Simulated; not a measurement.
# C2B4Li4, a composed functional: a self-consistent calculation at fixed positions

Program: an electronic-structure code (development build), plane waves with its own PAW datasets. The cell is strained, with displaced atoms. It was generated, and needn't be a real material.

## Input

Lengths are in Å, energies in eV and positions fractional. Keys for the starting density, mixing and convergence are left out.

```yaml
crystal:
  lattice:
    - [4.128891, 0.033351, 0.004219]
    - [0.033351, 4.122693, 0.00306]
    - [0.007243, 0.005253, 7.158094]
  atoms:
    - { symbol: C, position: [0.993518, 0.527244, 0.212079] }
    - { symbol: C, position: [0.505779, 0.019955, 0.782925] }
    - { symbol: B, position: [0.251992, 0.503992, 0.056899] }
    - { symbol: B, position: [0.509331, 0.766287, 0.950058] }
    - { symbol: B, position: [0.777899, 0.51434, 0.066518] }
    - { symbol: B, position: [0.503636, 0.228488, 0.968749] }
    - { symbol: Li, position: [0.01125, 0.995683, 0.499977] }
    - { symbol: Li, position: [0.496324, 0.502459, 0.502998] }
    - { symbol: Li, position: [0.50194, 0.004764, 0.218378] }
    - { symbol: Li, position: [0.000703, 0.496591, 0.786029] }
kpoints:
  mp_grid: { grid: [3, 3, 2], shift: [0, 0, 0] }
magnetization:
  spin_polarized: false
scf:
  occupations: { method: cold, width: 0.0133 }
hamiltonian:
  pseudopotentials: { kind: paw }
  xc: { exchange: pbesol, correlation: pbesol, exx: { coeff: 0.407 } }
basis:
  ecutwfc: 420
```

## Result

The hybrid ran on the mesh above. Its free energy and density were then corrected to a 4×5×3 mesh, by adding the change that a PBEsol run showed between the two meshes.

- Free energy: -1925.1874 eV per cell, -192.5187 eV per atom (its zero depends on the PAW datasets)
- Valence electrons: 32
- k-points at the start of the run: 10
- Spin: not polarised

Electrons near each atom are the smooth valence density's integral over a sphere (radii in Å: C 1.06, B 1.15, Li 1.40). The spheres may overlap, only waves up to 11 Å⁻¹ are summed, and the values aren't ionic charges.

| Atom | Electrons |
|---|---|
| C 1 | 4.07 |
| C 2 | 3.75 |
| B 3 | 3.54 |
| B 4 | 3.41 |
| B 5 | 3.75 |
| B 6 | 3.43 |
| Li 7 | 2.44 |
| Li 8 | 2.38 |
| Li 9 | 2.96 |
| Li 10 | 2.77 |

Long-wave Fourier components of the smooth valence density, as its integral over the cell times exp(-iG·r), in electrons:

| h k l | d, Å | Re | Im |
|---|---|---|---|
| 0 0 1 | 7.158 | 7.55 | -0.59 |
| 1 0 0 | 4.128 | -3.58 | 0.18 |
| 0 1 0 | 4.122 | -3.42 | 0.34 |
| 1 0 1 | 3.579 | -2.87 | -2.35 |
| 0 0 2 | 3.579 | 0.75 | -0.97 |
| 0 1 1 | 3.575 | -2.29 | 2.96 |
| 1 0 -1 | 3.573 | -3.08 | 2.85 |
| 0 1 -1 | 3.570 | -3.66 | -2.81 |
| 1 1 0 | 2.941 | -5.32 | 0.73 |
| 1 -1 0 | 2.894 | -4.88 | -0.78 |
| 1 1 1 | 2.723 | -5.47 | 0.44 |
| 1 1 -1 | 2.718 | -5.70 | 0.13 |
| 1 0 2 | 2.707 | -1.71 | -1.61 |
| 0 1 2 | 2.704 | -1.40 | 1.82 |

This state isn't known to be the ground state.
